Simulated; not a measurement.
# Li3LuGe2Zr, PBE: a self-consistent calculation at fixed positions

Program: an electronic-structure code (development build), plane waves with its own PAW datasets. The cell is a crystal's, with a point defect. It was generated, and needn't be a real material.

## Input

Lengths are in Å, energies in eV and positions fractional. Keys for the starting density, mixing and convergence are left out.

```yaml
crystal:
  lattice:
    - [4.904071, -0.002835, -0.010065]
    - [-2.45449, 4.276699, -0.02084]
    - [-2.465775, 1.38816, 6.328561]
  atoms:
    - { symbol: Li, position: [0.783302, 0.214516, 0.358235] }
    - { symbol: Li, position: [0.252627, 0.780167, 0.624044] }
    - { symbol: Li, position: [0.920595, 0.119711, 0.787162] }
    - { symbol: Lu, position: [0.105326, 0.951303, 0.1877] }
    - { symbol: Ge, position: [0.696767, 0.427865, 0.906563] }
    - { symbol: Ge, position: [0.377219, 0.692947, 0.087287] }
    - { symbol: Zr, position: [0.48722, 0.45211, 0.512602] }
kpoints:
  mp_grid: { grid: [4, 4, 3], shift: [0.5, 0.5, 0.0] }
magnetization:
  spin_polarized: false
scf:
  occupations: { method: fermi_dirac, width: 0.0118 }
  lower_state_search: "off"
hamiltonian:
  pseudopotentials: { kind: paw }
  xc: pbe
basis:
  ecutwfc: 420
```

## Result

- Free energy: -28119.3490 eV per cell, -4017.0499 eV per atom (its zero depends on the PAW datasets)
- Energy extrapolated to zero smearing: -28119.3477 eV per cell
- Valence electrons: 74
- k-points at the start of the run: 24
- Spin: not polarised

Electrons near each atom are the smooth valence density's integral over a sphere (radii in Å: Li 1.40, Lu 1.40, Ge 1.40, Zr 1.40). The spheres may overlap, only waves up to 11 Å⁻¹ are summed, and the values aren't ionic charges.

| Atom | Electrons |
|---|---|
| Li 1 | 2.84 |
| Li 2 | 2.81 |
| Li 3 | 2.77 |
| Lu 4 | 22.98 |
| Ge 5 | 12.91 |
| Ge 6 | 12.97 |
| Zr 7 | 10.06 |

Long-wave Fourier components of the smooth valence density, as its integral over the cell times exp(-iG·r), in electrons:

| h k l | d, Å | Re | Im |
|---|---|---|---|
| 0 0 1 | 6.332 | 17.1 | -17.3 |
| 0 1 0 | 4.182 | -0.21 | 7.86 |
| 1 -1 -1 | 4.151 | -0.90 | 2.61 |
| 1 0 0 | 4.141 | -1.63 | -9.12 |
| 1 0 -1 | 3.895 | 22.6 | 9.83 |
| 1 -1 0 | 3.888 | 9.27 | -16.0 |
| 0 1 1 | 3.881 | 14.5 | -11.1 |
| 0 1 -1 | 3.197 | -9.23 | 25.9 |
| 0 0 2 | 3.166 | -0.15 | -12.2 |
| 1 -1 -2 | 3.166 | -8.47 | 12.6 |
| 1 0 1 | 3.153 | -14.2 | -11.5 |
| 1 0 -2 | 2.846 | 4.71 | 10.3 |
| 1 -1 1 | 2.838 | -7.18 | -10.7 |
| 0 1 2 | 2.823 | -3.31 | -15.6 |

This state isn't known to be the ground state.
